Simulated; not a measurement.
# Mg4Pd4Eu4, r2SCAN: a self-consistent calculation at fixed positions

Program: an electronic-structure code (development build), plane waves with its own PAW datasets. The cell is a slab in vacuum. It was generated, and needn't be a real material.

## Input

Lengths are in Å, energies in eV and positions fractional. Keys for the starting density, mixing and convergence are left out.

```yaml
crystal:
  lattice:
    - [4.391196, 0.0, 0.0]
    - [-0.005421, -7.741107, 0.0]
    - [0.0, 0.0, 16.982297]
  atoms:
    - { symbol: Mg, position: [0.25888, 0.102993, 0.290954] }
    - { symbol: Mg, position: [0.790264, 0.360346, 0.032969] }
    - { symbol: Mg, position: [0.244621, 0.575745, 0.480461] }
    - { symbol: Mg, position: [0.797108, 0.820258, 0.236166] }
    - { symbol: Pd, position: [0.294422, 0.220204, 0.471312] }
    - { symbol: Pd, position: [0.712456, 0.224239, 0.201643] }
    - { symbol: Pd, position: [0.280544, 0.743606, 0.314244] }
    - { symbol: Pd, position: [0.743136, 0.698299, 0.033164] }
    - { symbol: Eu, position: [0.252083, 0.00449, 0.097104] }
    - { symbol: Eu, position: [0.761508, 0.439023, 0.36431] }
    - { symbol: Eu, position: [0.272178, 0.532481, 0.148657] }
    - { symbol: Eu, position: [0.789497, 0.985864, 0.420105] }
kpoints:
  mp_grid: { grid: [4, 3, 1], shift: [0.5, 0.0, 0.0] }
magnetization:
  spin_polarized: false
scf:
  occupations: { method: fermi_dirac }
  lower_state_search: standard
hamiltonian:
  pseudopotentials: { kind: paw }
  xc: r2scan
basis:
  ecutwfc: 500
```

## Result

- Free energy: -70740.5378 eV per cell, -5895.0448 eV per atom (its zero depends on the PAW datasets)
- Energy extrapolated to zero smearing: -70740.1919 eV per cell
- Valence electrons: 180
- k-points at the start of the run: 6
- Spin: not polarised

Electrons near each atom are the smooth valence density's integral over a sphere (radii in Å: Mg 1.40, Pd 1.40, Eu 1.40). The spheres may overlap, only waves up to 11 Å⁻¹ are summed, and the values aren't ionic charges.

| Atom | Electrons |
|---|---|
| Mg 1 | 8.95 |
| Mg 2 | 8.84 |
| Mg 3 | 8.80 |
| Mg 4 | 8.97 |
| Pd 5 | 17.21 |
| Pd 6 | 17.20 |
| Pd 7 | 17.27 |
| Pd 8 | 17.15 |
| Eu 9 | 14.63 |
| Eu 10 | 14.65 |
| Eu 11 | 14.63 |
| Eu 12 | 14.68 |

Long-wave Fourier components of the smooth valence density, as its integral over the cell times exp(-iG·r), in electrons:

| h k l | d, Å | Re | Im |
|---|---|---|---|
| 0 0 1 | 16.982 | -5.54 | -106 |
| 0 0 2 | 8.491 | 12.8 | 2.28 |
| 0 1 0 | 7.741 | -1.81 | -2.18 |
| 0 1 1 | 7.044 | -6.21 | 11.5 |
| 0 1 -1 | 7.044 | -7.33 | 18.9 |
| 0 1 2 | 5.721 | -10.4 | -0.82 |
| 0 1 -2 | 5.721 | -6.07 | -7.30 |
| 0 0 3 | 5.661 | -1.61 | -35.6 |
| 0 1 3 | 4.569 | -7.10 | 31.3 |
| 0 1 -3 | 4.569 | -2.08 | 26.7 |
| 1 0 0 | 4.391 | -4.59 | -0.46 |
| 1 0 1 | 4.251 | 0.55 | 23.9 |
| 1 0 -1 | 4.251 | 1.53 | 16.7 |
| 0 0 4 | 4.246 | 12.4 | -1.52 |

This state isn't known to be the ground state.
